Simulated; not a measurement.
# FeHCrBa, PBE: a self-consistent calculation at fixed positions

Program: an electronic-structure code (development build), plane waves with its own PAW datasets. The cell is a known structure type with other elements put in, at an estimated volume. It was generated, and needn't be a real material.

## Input

Lengths are in Å, energies in eV and positions fractional. Keys for the starting density, mixing and convergence are left out.

```yaml
crystal:
  lattice:
    - [4.24152974, 0.0, 0.0]
    - [-2.12076487, 3.67327334, 0.0]
    - [0.0, 0.0, 5.01225488]
  atoms:
    - { symbol: Fe, position: [0.6667, 0.3333, 0.5877], spin: 4, spin_axis: [0.44721, 0.0, 0.89443] }
    - { symbol: H, position: [0.6667, 0.3333, 0.9092] }
    - { symbol: Cr, position: [0.3333, 0.6667, 0.4594], spin: 3, spin_axis: [0.44721, 0.0, -0.89443] }
    - { symbol: Ba, position: [0.0, 0.0, 0.0] }
kpoints:
  mp_grid: { grid: [5, 5, 4], shift: [0.0, 0.0, 0.5] }
magnetization:
  noncollinear: true
  spin_orbit: false
scf:
  occupations: { method: gaussian, width: 0.035 }
hamiltonian:
  pseudopotentials: { kind: paw }
  xc: pbe
basis:
  ecutwfc: 420
```

## Result

- Free energy: -13821.6461 eV per cell, -3455.4115 eV per atom (its zero depends on the PAW datasets)
- Energy extrapolated to zero smearing: -13821.6444 eV per cell
- Valence electrons: 41
- k-points at the start of the run: 30
- Spin: spinor wavefunctions
- Total spin moment of the cell: about (0.3, 0.0, -1.9) μB

Electrons near each atom are the smooth valence density's integral over a sphere (radii in Å: Fe 1.40, H 0.66, Cr 1.40, Ba 1.40). The spheres may overlap, only waves up to 11 Å⁻¹ are summed, and the values aren't ionic charges. The spin moments are the program's own, under a smooth weight round each atom that overlaps its neighbours', so an atom can show some of a neighbour's spin and they needn't add up to the total.

| Atom | Electrons | Spin moment (x, y, z), μB |
|---|---|---|
| Fe 1 | 15.61 | -0.31, 0.00, 2.02 |
| H 2 | 0.72 | -0.05, 0.00, 0.30 |
| Cr 3 | 13.06 | 0.49, 0.00, -3.15 |
| Ba 4 | 7.45 | 0.01, 0.00, -0.05 |

Long-wave Fourier components of the smooth valence density, as its integral over the cell times exp(-iG·r), in electrons:

| h k l | d, Å | Re | Im |
|---|---|---|---|
| 0 0 1 | 5.012 | -16.2 | 4.83 |
| 0 1 0 | 3.673 | -7.22 | -2.61 |
| 1 0 0 | 3.673 | -7.22 | 2.61 |
| 1 -1 0 | 3.673 | -7.24 | -2.61 |
| 0 1 1 | 2.963 | 19.8 | -1.98 |
| 0 1 -1 | 2.963 | 4.87 | 2.02 |
| 1 0 1 | 2.963 | 4.87 | -2.02 |
| 1 0 -1 | 2.963 | 19.8 | 1.98 |
| 1 -1 1 | 2.963 | 19.8 | -1.98 |
| 1 -1 -1 | 2.963 | 4.88 | 2.02 |
| 0 0 2 | 2.506 | 14.2 | -4.41 |
| 1 1 0 | 2.121 | 17.7 | 0.00 |
| 1 -2 0 | 2.121 | 17.7 | 0.00 |
| 2 -1 0 | 2.121 | 17.7 | 0.00 |

This state isn't known to be the ground state.
